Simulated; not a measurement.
# Ge2Fe2O6, PBE: a self-consistent calculation at fixed positions

Program: an electronic-structure code (development build), plane waves with its own PAW datasets. The cell is a known structure type with other elements put in, then strained and with its atoms displaced. It was generated, and needn't be a real material.

## Input

Lengths are in Å, energies in eV and positions fractional. Keys for the starting density, mixing and convergence are left out.

```yaml
crystal:
  lattice:
    - [3.194073, -0.006823, 0.034753]
    - [-1.602945, 2.849009, 0.001739]
    - [0.127178, 0.080775, 11.853756]
  atoms:
    - { symbol: Ge, position: [0.986984, 0.999871, 0.002491] }
    - { symbol: Ge, position: [0.027863, 0.979598, 0.50588] }
    - { symbol: Fe, position: [0.689463, 0.359263, 0.26148] }
    - { symbol: Fe, position: [0.373754, 0.692448, 0.726841] }
    - { symbol: O, position: [0.624239, 0.366804, 0.085338] }
    - { symbol: O, position: [0.323549, 0.669395, 0.583576] }
    - { symbol: O, position: [0.679618, 0.322498, 0.419614] }
    - { symbol: O, position: [0.346858, 0.668427, 0.902892] }
    - { symbol: O, position: [0.968665, 0.053416, 0.250527] }
    - { symbol: O, position: [0.032744, 0.99785, 0.754735] }
kpoints:
  mp_grid: { grid: [6, 6, 2], shift: [0.0, 0.0, 0.0] }
magnetization:
  spin_polarized: false
scf:
  occupations: { method: fermi_dirac }
  lower_state_search: "off"
hamiltonian:
  pseudopotentials: { kind: paw }
  xc: pbe
basis:
  ecutwfc: 420
```

## Result

- Free energy: -20949.7277 eV per cell, -2094.9728 eV per atom (its zero depends on the PAW datasets)
- Energy extrapolated to zero smearing: -20949.6151 eV per cell
- Valence electrons: 96
- k-points at the start of the run: 40
- Spin: not polarised

Electrons near each atom are the smooth valence density's integral over a sphere (radii in Å: Ge 1.40, Fe 1.40, O 0.95). The spheres may overlap, only waves up to 11 Å⁻¹ are summed, and the values aren't ionic charges.

| Atom | Electrons |
|---|---|
| Ge 1 | 12.89 |
| Ge 2 | 13.19 |
| Fe 3 | 16.93 |
| Fe 4 | 17.05 |
| O 5 | 5.62 |
| O 6 | 5.81 |
| O 7 | 5.69 |
| O 8 | 5.55 |
| O 9 | 5.77 |
| O 10 | 5.67 |

Long-wave Fourier components of the smooth valence density, as its integral over the cell times exp(-iG·r), in electrons:

| h k l | d, Å | Re | Im |
|---|---|---|---|
| 0 0 1 | 11.851 | -3.55 | 0.64 |
| 0 0 2 | 5.925 | -4.30 | -2.69 |
| 0 0 3 | 3.950 | 6.04 | 1.47 |
| 0 0 4 | 2.963 | 37.8 | -0.22 |
| 0 1 0 | 2.845 | 7.02 | 2.03 |
| 1 -1 0 | 2.790 | 8.76 | -0.62 |
| 1 0 0 | 2.780 | 5.68 | 1.04 |
| 0 1 1 | 2.775 | -26.8 | 2.03 |
| 0 1 -1 | 2.758 | 27.6 | -5.18 |
| 1 -1 1 | 2.723 | -19.3 | 2.54 |
| 1 0 1 | 2.722 | 26.6 | -0.91 |
| 1 -1 -1 | 2.709 | 27.5 | 1.46 |
| 1 0 -1 | 2.691 | -25.9 | 5.50 |
| 0 1 2 | 2.579 | 20.0 | 0.77 |

This state isn't known to be the ground state.
